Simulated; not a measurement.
# GaTiFe2, r2SCAN0: a self-consistent calculation at fixed positions

Program: an electronic-structure code (development build), plane waves with its own PAW datasets. The cell is strained, with displaced atoms. It was generated, and needn't be a real material.

## Input

Lengths are in Å, energies in eV and positions fractional. Keys for the starting density, mixing and convergence are left out.

```yaml
crystal:
  lattice:
    - [0.138376, 2.934863, 2.961969]
    - [2.880414, 0.16251, 2.937836]
    - [2.959935, 2.990252, 0.082988]
  atoms:
    - { symbol: Ga, position: [0.054785, 0.978825, 0.947132] }
    - { symbol: Ti, position: [0.487638, 0.452692, 0.555039], spin: 1.0 }
    - { symbol: Fe, position: [0.28328, 0.202989, 0.284761], spin: 4.0 }
    - { symbol: Fe, position: [0.775376, 0.760452, 0.69241], spin: 4.0 }
kpoints:
  mp_grid: { grid: [6, 6, 5], shift: [0, 0, 0] }
magnetization:
  spin_polarized: true
scf:
  occupations: { method: fermi_dirac }
hamiltonian:
  pseudopotentials: { kind: paw }
  xc: r2scan0
basis:
  ecutwfc: 500
```

## Result

- Free energy: -15258.3992 eV per cell, -3814.5998 eV per atom (its zero depends on the PAW datasets)
- Energy extrapolated to zero smearing: -15258.3931 eV per cell
- Valence electrons: 57
- k-points at the start of the run: 92
- Spin: collinear
- Total spin moment of the cell: about 3.5 μB

Electrons near each atom are the smooth valence density's integral over a sphere (radii in Å: Ga 1.40, Ti 1.40, Fe 1.40). The spheres may overlap, only waves up to 11 Å⁻¹ are summed, and the values aren't ionic charges. The spin moments are the program's own, from other spheres that don't overlap.

| Atom | Electrons | Spin moment, μB |
|---|---|---|
| Ga 1 | 12.84 | -0.04 |
| Ti 2 | 11.61 | -1.00 |
| Fe 3 | 16.18 | 2.69 |
| Fe 4 | 16.24 | 2.62 |

Long-wave Fourier components of the smooth valence density, as the integral over the cell of the density times exp(-iG·r), in electrons:

| h k l | d, Å | Re | Im |
|---|---|---|---|
| 1 1 1 | 3.473 | 4.95 | 0.96 |
| 0 0 1 | 3.344 | -5.37 | 5.42 |
| 1 0 0 | 3.256 | 0.61 | -3.75 |
| 0 1 0 | 3.221 | 6.32 | -0.52 |
| 1 1 0 | 2.906 | -6.76 | 2.30 |
| 1 0 1 | 2.874 | -5.38 | 0.40 |
| 0 1 1 | 2.845 | -6.79 | -0.47 |
| 1 1 2 | 2.102 | 27.3 | 2.77 |
| 2 1 1 | 2.081 | 28.9 | -4.17 |
| 1 2 1 | 2.052 | 28.5 | 5.35 |
| 1 0 -1 | 2.014 | 25.6 | -6.50 |
| 0 1 -1 | 2.008 | 25.6 | 2.12 |
| 1 -1 0 | 1.950 | 25.7 | -8.81 |
| 2 1 2 | 1.792 | -4.17 | 2.39 |

This state isn't known to be the ground state.
